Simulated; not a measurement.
# Ba4Zn2N4, PBE: a self-consistent calculation at fixed positions

Program: an electronic-structure code (development build), plane waves with its own PAW datasets. The cell is disordered. It was generated, and needn't be a real material.

## Input

Lengths are in Å, energies in eV and positions fractional. Keys for the starting density, mixing and convergence are left out.

```yaml
crystal:
  lattice:
    - [6.29453, 0.376831, -0.591876]
    - [1.143008, 6.375338, -0.243316]
    - [1.191309, 0.784431, 6.121622]
  atoms:
    - { symbol: Ba, position: [0.057222, 0.610326, 0.163162] }
    - { symbol: Ba, position: [0.802053, 0.755486, 0.66307] }
    - { symbol: Ba, position: [0.4749, 0.138913, 0.287632] }
    - { symbol: Ba, position: [0.028089, 0.191281, 0.838651] }
    - { symbol: Zn, position: [0.435976, 0.804263, 0.005942] }
    - { symbol: Zn, position: [0.600164, 0.560509, 0.316103] }
    - { symbol: "N", position: [0.476866, 0.522364, 0.64837] }
    - { symbol: "N", position: [0.221374, 0.693364, 0.753025] }
    - { symbol: "N", position: [0.365355, 0.904821, 0.658264] }
    - { symbol: "N", position: [0.583238, 0.35023, 0.892499] }
kpoints:
  mp_grid: { grid: [3, 3, 3], shift: [0.5, 0.5, 0.0] }
magnetization:
  spin_polarized: false
scf:
  occupations: { method: fermi_dirac }
  lower_state_search: "off"
hamiltonian:
  pseudopotentials: { kind: paw }
  xc: pbe
basis:
  ecutwfc: 420
```

## Result

- Free energy: -31964.8955 eV per cell, -3196.4896 eV per atom (its zero depends on the PAW datasets)
- Energy extrapolated to zero smearing: -31964.7828 eV per cell
- Valence electrons: 84
- k-points at the start of the run: 14
- Spin: not polarised

Electrons near each atom are the smooth valence density's integral over a sphere (radii in Å: Ba 1.40, Zn 1.40, N 1.02). The spheres may overlap, only waves up to 11 Å⁻¹ are summed, and the values aren't ionic charges.

| Atom | Electrons |
|---|---|
| Ba 1 | 7.46 |
| Ba 2 | 7.49 |
| Ba 3 | 7.43 |
| Ba 4 | 7.41 |
| Zn 5 | 11.26 |
| Zn 6 | 11.25 |
| N 7 | 4.44 |
| N 8 | 4.54 |
| N 9 | 4.56 |
| N 10 | 4.42 |

Long-wave Fourier components of the smooth valence density, as its integral over the cell times exp(-iG·r), in electrons:

| h k l | d, Å | Re | Im |
|---|---|---|---|
| 0 1 0 | 6.266 | -9.46 | 17.7 |
| 0 0 1 | 6.221 | 7.18 | 3.71 |
| 1 0 0 | 6.133 | -20.5 | -2.18 |
| 1 1 0 | 4.987 | 4.95 | -13.8 |
| 0 1 1 | 4.649 | 1.41 | 7.92 |
| 1 0 1 | 4.551 | 6.19 | 1.09 |
| 0 1 -1 | 4.213 | 5.33 | -6.11 |
| 1 0 -1 | 4.204 | -3.82 | -14.0 |
| 1 1 1 | 4.194 | 4.84 | 1.80 |
| 1 -1 0 | 3.956 | -0.80 | -2.03 |
| 1 1 -1 | 3.646 | 0.49 | -10.3 |
| 1 -1 -1 | 3.355 | -5.35 | 7.86 |
| 1 -1 1 | 3.322 | -18.3 | 6.26 |
| 0 2 0 | 3.133 | -6.06 | -6.51 |

This state isn't known to be the ground state.
